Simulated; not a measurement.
# Ca2Mn2Sb4, PBEsol: a self-consistent calculation at fixed positions

Program: an electronic-structure code (development build), plane waves with its own PAW datasets. The cell is a known structure type with other elements put in, then strained and with its atoms displaced. It was generated, and needn't be a real material.

## Input

Lengths are in Å, energies in eV and positions fractional. Keys for the starting density, mixing and convergence are left out.

```yaml
crystal:
  lattice:
    - [4.370805, 0.066525, -0.0335]
    - [0.066525, 4.268026, -0.028069]
    - [-0.082485, -0.069111, 10.879806]
  atoms:
    - { symbol: Ca, position: [0.987052, 0.50542, 0.725051] }
    - { symbol: Ca, position: [0.525823, 0.982771, 0.283074] }
    - { symbol: Mn, position: [0.014035, 0.038462, 0.997963] }
    - { symbol: Mn, position: [0.501775, 0.484423, 0.998622] }
    - { symbol: Sb, position: [0.002037, 0.011691, 0.505858] }
    - { symbol: Sb, position: [0.500976, 0.50404, 0.501646] }
    - { symbol: Sb, position: [0.008736, 0.495438, 0.152984] }
    - { symbol: Sb, position: [0.510967, 0.997078, 0.846637] }
kpoints:
  mp_grid: { grid: [4, 4, 2], shift: [0.5, 0.5, 0.0] }
magnetization:
  spin_polarized: false
scf:
  occupations: { method: fermi_dirac }
  lower_state_search: "off"
hamiltonian:
  pseudopotentials: { kind: paw }
  xc: pbesol
basis:
  ecutwfc: 420
```

## Result

- Free energy: -36958.6290 eV per cell, -4619.8286 eV per atom (its zero depends on the PAW datasets)
- Energy extrapolated to zero smearing: -36958.4522 eV per cell
- Valence electrons: 110
- k-points at the start of the run: 16
- Spin: not polarised

Electrons near each atom are the smooth valence density's integral over a sphere (radii in Å: Ca 1.40, Mn 1.40, Sb 1.40). The spheres may overlap, only waves up to 11 Å⁻¹ are summed, and the values aren't ionic charges.

| Atom | Electrons |
|---|---|
| Ca 1 | 8.44 |
| Ca 2 | 8.43 |
| Mn 3 | 14.27 |
| Mn 4 | 14.25 |
| Sb 5 | 13.14 |
| Sb 6 | 13.14 |
| Sb 7 | 13.20 |
| Sb 8 | 13.22 |

Long-wave Fourier components of the smooth valence density, as the integral over the cell of the density times exp(-iG·r), in electrons:

| h k l | d, Å | Re | Im |
|---|---|---|---|
| 0 0 1 | 10.878 | 13.4 | 1.10 |
| 0 0 2 | 5.439 | 27.8 | 0.14 |
| 1 0 0 | 4.369 | 0.04 | 0.90 |
| 0 1 0 | 4.266 | -0.37 | -3.82 |
| 1 0 -1 | 4.075 | 0.88 | 3.06 |
| 1 0 1 | 4.033 | -0.24 | -5.24 |
| 0 1 -1 | 3.989 | -0.78 | -8.57 |
| 0 1 1 | 3.955 | -0.46 | 0.93 |
| 0 0 3 | 3.626 | -10.3 | 1.57 |
| 1 0 -2 | 3.431 | 1.06 | 20.8 |
| 1 0 2 | 3.381 | -1.68 | -25.3 |
| 0 1 -2 | 3.377 | 0.49 | -27.2 |
| 0 1 2 | 3.337 | -0.70 | 16.9 |
| 1 1 0 | 3.100 | 9.11 | -2.87 |

This state isn't known to be the ground state. Spin polarisation was switched off, and a magnetic state may lie much lower.
